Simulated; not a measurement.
# Ga2F4Sn4, PBE: a self-consistent calculation at fixed positions

Program: an electronic-structure code (development build), plane waves with its own PAW datasets. The cell is a known structure type with other elements put in, at an estimated volume. It was generated, and needn't be a real material.

## Input

Lengths are in Å, energies in eV and positions fractional. Keys for the starting density, mixing and convergence are left out.

```yaml
crystal:
  lattice:
    - [4.771012, 4.144868, 0.0]
    - [4.771012, -4.144868, 0.0]
    - [0.715847, 0.0, -5.158862]
  atoms:
    - { symbol: Ga, position: [0.392, 0.392, 0.697] }
    - { symbol: Ga, position: [0.608, 0.608, 0.303] }
    - { symbol: F, position: [0.854, 0.496, 0.801] }
    - { symbol: F, position: [0.504, 0.146, 0.199] }
    - { symbol: F, position: [0.146, 0.504, 0.199] }
    - { symbol: F, position: [0.496, 0.854, 0.801] }
    - { symbol: Sn, position: [0.2964, 0.7036, 0.5] }
    - { symbol: Sn, position: [0.7036, 0.2964, 0.5] }
    - { symbol: Sn, position: [0.2167, 0.2167, 0.9857] }
    - { symbol: Sn, position: [0.7833, 0.7833, 0.0143] }
kpoints:
  mp_grid: { grid: [3, 3, 4], shift: [0.5, 0.5, 0.5] }
magnetization:
  spin_polarized: false
scf:
  occupations: { method: fermi_dirac, width: 0.0186 }
  lower_state_search: "off"
hamiltonian:
  pseudopotentials: { kind: paw }
  xc: pbe
basis:
  ecutwfc: 420
```

## Result

- Free energy: -34884.5591 eV per cell, -3488.4559 eV per atom (its zero depends on the PAW datasets)
- Energy extrapolated to zero smearing: -34884.5569 eV per cell
- Valence electrons: 110
- k-points at the start of the run: 12
- Spin: not polarised

Electrons near each atom are the smooth valence density's integral over a sphere (radii in Å: Ga 1.40, F 0.96, Sn 1.40). The spheres may overlap, only waves up to 11 Å⁻¹ are summed, and the values aren't ionic charges.

| Atom | Electrons |
|---|---|
| Ga 1 | 13.25 |
| Ga 2 | 13.25 |
| F 3 | 6.67 |
| F 4 | 6.67 |
| F 5 | 6.67 |
| F 6 | 6.67 |
| Sn 7 | 12.63 |
| Sn 8 | 12.63 |
| Sn 9 | 12.42 |
| Sn 10 | 12.42 |

Long-wave Fourier components of the smooth valence density, as its integral over the cell times exp(-iG·r), in electrons:

| h k l | d, Å | Re | Im |
|---|---|---|---|
| 0 1 0 | 6.232 | -25.4 | 0.00 |
| 1 0 0 | 6.232 | -25.4 | 0.00 |
| 0 0 1 | 5.159 | 0.62 | 0.00 |
| 1 1 0 | 4.726 | -8.20 | 0.00 |
| 0 1 1 | 4.164 | 19.3 | 0.00 |
| 1 0 1 | 4.164 | 19.3 | 0.00 |
| 1 -1 0 | 4.145 | 8.76 | 0.00 |
| 0 1 -1 | 3.808 | 8.31 | 0.00 |
| 1 0 -1 | 3.808 | 8.31 | 0.00 |
| 1 1 1 | 3.751 | -42.1 | 0.00 |
| 1 1 -1 | 3.268 | -38.9 | 0.00 |
| 1 -1 1 | 3.231 | 20.8 | 0.00 |
| 1 -1 -1 | 3.231 | 20.8 | 0.00 |
| 0 2 0 | 3.116 | -16.9 | 0.00 |

This state isn't known to be the ground state.
